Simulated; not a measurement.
# Sn4Cu4La2, r2SCAN with spin-orbit coupling: a self-consistent calculation at fixed positions

Program: an electronic-structure code (development build), plane waves with its own PAW datasets. The cell is strained, with displaced atoms. It was generated, and needn't be a real material.

## Input

Lengths are in Å, energies in eV and positions fractional. Keys for the starting density, mixing and convergence are left out.

```yaml
crystal:
  lattice:
    - [4.490511, 0.023389, 0.02293]
    - [0.023389, 4.505786, 0.005943]
    - [0.05398, 0.013991, 10.60969]
  atoms:
    - { symbol: Sn, position: [0.02956, 0.472863, 0.875274] }
    - { symbol: Sn, position: [0.484613, 0.053555, 0.123134] }
    - { symbol: Cu, position: [0.994318, 0.488235, 0.645573] }
    - { symbol: Cu, position: [0.498405, 0.976631, 0.384147] }
    - { symbol: La, position: [0.035371, 0.532608, 0.22705] }
    - { symbol: La, position: [0.496076, 0.910584, 0.782314] }
    - { symbol: Sn, position: [0.963249, 0.969436, 0.536594] }
    - { symbol: Sn, position: [0.465959, 0.55407, 0.485578] }
    - { symbol: Cu, position: [0.920157, 0.043616, 0.041888] }
    - { symbol: Cu, position: [0.552285, 0.554942, 0.023444] }
kpoints:
  mp_grid: { grid: [4, 4, 2], shift: [0.5, 0.0, 0.0] }
magnetization:
  noncollinear: true
  spin_orbit: true
scf:
  occupations: { method: fermi_dirac }
hamiltonian:
  pseudopotentials: { kind: paw_fr }
  xc: r2scan
basis:
  ecutwfc: 500
```

## Result

- Free energy: -63135.3481 eV per cell, -6313.5348 eV per atom (its zero depends on the PAW datasets)
- Energy extrapolated to zero smearing: -63135.2991 eV per cell
- Valence electrons: 154
- k-points at the start of the run: 16
- Spin: spinor wavefunctions, with every site's spin moment under 0.01 μB

Electrons near each atom are the smooth valence density's integral over a sphere (radii in Å: Sn 1.40, Cu 1.40, La 1.40). The spheres may overlap, only waves up to 11 Å⁻¹ are summed, and the values aren't ionic charges.

| Atom | Electrons |
|---|---|
| Sn 1 | 12.49 |
| Sn 2 | 12.78 |
| Cu 3 | 18.77 |
| Cu 4 | 18.81 |
| La 5 | 8.20 |
| La 6 | 8.20 |
| Sn 7 | 12.40 |
| Sn 8 | 12.50 |
| Cu 9 | 18.95 |
| Cu 10 | 18.73 |

Long-wave Fourier components of the smooth valence density, as its integral over the cell times exp(-iG·r), in electrons:

| h k l | d, Å | Re | Im |
|---|---|---|---|
| 0 0 1 | 10.609 | 7.34 | -3.37 |
| 0 0 2 | 5.305 | 36.7 | -15.5 |
| 0 1 0 | 4.506 | -0.71 | 7.54 |
| 1 0 0 | 4.490 | -1.52 | 9.37 |
| 0 1 1 | 4.151 | -3.48 | -33.4 |
| 1 0 1 | 4.150 | 1.47 | 38.3 |
| 0 1 -1 | 4.143 | -1.36 | 17.5 |
| 1 0 -1 | 4.120 | -0.43 | -17.8 |
| 0 0 3 | 3.536 | 14.3 | -20.8 |
| 1 0 2 | 3.445 | -1.39 | -11.5 |
| 0 1 2 | 3.438 | -0.82 | 9.71 |
| 0 1 -2 | 3.430 | 11.1 | -3.68 |
| 1 0 -2 | 3.410 | -16.8 | 35.7 |
| 1 1 0 | 3.197 | -11.5 | -5.92 |

This state isn't known to be the ground state.
